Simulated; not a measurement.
# F2Ba2O2Pt, r2SCAN: a self-consistent calculation at fixed positions

Program: an electronic-structure code (development build), plane waves with its own PAW datasets. The cell is a known structure type with other elements put in, at an estimated volume. It was generated, and needn't be a real material.

## Input

Lengths are in Å, energies in eV and positions fractional. Keys for the starting density, mixing and convergence are left out.

```yaml
crystal:
  lattice:
    - [0.0, 4.216329, 0.0]
    - [4.216329, 0.0, 0.0]
    - [2.108164, 2.108164, -7.152777]
  atoms:
    - { symbol: F, position: [0.75, 0.25, 0.5] }
    - { symbol: F, position: [0.25, 0.75, 0.5] }
    - { symbol: Ba, position: [0.3652, 0.3652, 0.2696] }
    - { symbol: Ba, position: [0.6348, 0.6348, 0.7304] }
    - { symbol: O, position: [0.5, 0.0, 0.0] }
    - { symbol: O, position: [0.0, 0.5, 0.0] }
    - { symbol: Pt, position: [0.0, 0.0, 0.0] }
kpoints:
  mp_grid: { grid: [5, 5, 3], shift: [0.0, 0.0, 0.5] }
magnetization:
  spin_polarized: false
scf:
  occupations: { method: cold, width: 0.049 }
  lower_state_search: "off"
hamiltonian:
  pseudopotentials: { kind: paw }
  xc: r2scan
basis:
  ecutwfc: 500
```

## Result

- Free energy: -27230.4266 eV per cell, -3890.0609 eV per atom (its zero depends on the PAW datasets)
- Energy extrapolated to zero smearing: -27230.4261 eV per cell
- Valence electrons: 64
- k-points at the start of the run: 24
- Spin: not polarised

Electrons near each atom are the smooth valence density's integral over a sphere (radii in Å: F 0.96, Ba 1.40, O 0.95, Pt 1.40). The spheres may overlap, only waves up to 11 Å⁻¹ are summed, and the values aren't ionic charges.

| Atom | Electrons |
|---|---|
| F 1 | 6.73 |
| F 2 | 6.73 |
| Ba 3 | 7.37 |
| Ba 4 | 7.37 |
| O 5 | 5.66 |
| O 6 | 5.66 |
| Pt 7 | 16.92 |

Long-wave Fourier components of the smooth valence density, as its integral over the cell times exp(-iG·r), in electrons:

| h k l | d, Å | Re | Im |
|---|---|---|---|
| 0 0 1 | 7.153 | 12.3 | 0.00 |
| 0 1 0 | 4.044 | 6.31 | 0.00 |
| 0 1 1 | 4.044 | 6.31 | 0.00 |
| 1 0 0 | 4.044 | 6.31 | 0.00 |
| 1 0 1 | 4.044 | 6.31 | 0.00 |
| 0 0 2 | 3.576 | 25.4 | 0.00 |
| 0 1 2 | 3.159 | 17.4 | 0.00 |
| 1 0 2 | 3.159 | 17.4 | 0.00 |
| 0 1 -1 | 3.159 | 17.4 | 0.00 |
| 1 0 -1 | 3.159 | 17.4 | 0.00 |
| 1 1 1 | 2.981 | -2.48 | 0.00 |
| 1 -1 0 | 2.981 | -2.48 | 0.00 |
| 1 -1 1 | 2.752 | 11.4 | 0.00 |
| 1 -1 -1 | 2.752 | 11.4 | 0.00 |

This state isn't known to be the ground state.
